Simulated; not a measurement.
# PdLi2O2, CAM-B3LYP: a self-consistent calculation at fixed positions

Program: an electronic-structure code (development build), plane waves with its own PAW datasets. The cell matches entry 1528454 of the Crystallography Open Database, at 0.988 times its volume per atom.

## Input

Lengths are in Å, energies in eV and positions fractional. Keys for the starting density, mixing and convergence are left out.

```yaml
crystal:
  lattice:
    - [0.0, 2.962882, 0.0]
    - [3.724765, 0.0, 0.0]
    - [1.862383, 1.481441, -4.657949]
  atoms:
    - { symbol: Pd, position: [0.0, 0.0, 0.0], spin: 1.0 }
    - { symbol: Li, position: [0.265, 0.265, 0.47] }
    - { symbol: Li, position: [0.735, 0.735, 0.53] }
    - { symbol: O, position: [0.643, 0.143, 0.714] }
    - { symbol: O, position: [0.357, 0.857, 0.286] }
kpoints:
  mp_grid: { grid: [4, 3, 2], shift: [0, 0, 0] }
magnetization:
  spin_polarized: true
scf:
  occupations: { method: fermi_dirac }
hamiltonian:
  pseudopotentials: { kind: paw }
  xc: cam_b3lyp
basis:
  ecutwfc: 420
```

## Result

The hybrid ran on the mesh above. Its free energy and density were then corrected to a 6×5×4 mesh, by adding the change that a BLYP run showed between the two meshes.

- Free energy: -8540.6753 eV per cell, -1708.1351 eV per atom (its zero depends on the PAW datasets)
- Valence electrons: 36
- k-points at the start of the run: 14
- Spin: collinear, with every site's spin moment under 0.01 μB

Electrons near each atom are the smooth valence density's integral over a sphere (radii in Å: Pd 1.40, Li 1.40, O 0.95). The spheres may overlap, only waves up to 11 Å⁻¹ are summed, and the values aren't ionic charges.

| Atom | Electrons |
|---|---|
| Pd 1 | 17.76 |
| Li 2 | 3.99 |
| Li 3 | 3.99 |
| O 4 | 5.80 |
| O 5 | 5.80 |

Long-wave Fourier components of the smooth valence density, as its integral over the cell times exp(-iG·r), in electrons:

| h k l | d, Å | Re | Im |
|---|---|---|---|
| 0 0 1 | 4.658 | 7.72 | 0.00 |
| 0 1 1 | 3.459 | 18.4 | 0.00 |
| 0 1 0 | 3.459 | 18.4 | 0.00 |
| 1 0 0 | 2.824 | 5.35 | 0.00 |
| 1 0 1 | 2.824 | 5.35 | 0.00 |
| 0 1 2 | 2.385 | 3.35 | 0.00 |
| 0 1 -1 | 2.385 | 3.35 | 0.00 |
| 0 0 2 | 2.329 | 5.74 | 0.00 |
| 1 1 1 | 2.319 | 5.02 | 0.00 |
| 1 -1 0 | 2.319 | 5.02 | 0.00 |
| 1 0 2 | 2.144 | 15.3 | 0.00 |
| 1 0 -1 | 2.144 | 15.3 | 0.00 |
| 1 1 0 | 2.076 | 6.32 | 0.00 |
| 1 1 2 | 2.076 | 6.32 | 0.00 |

This state isn't known to be the ground state.
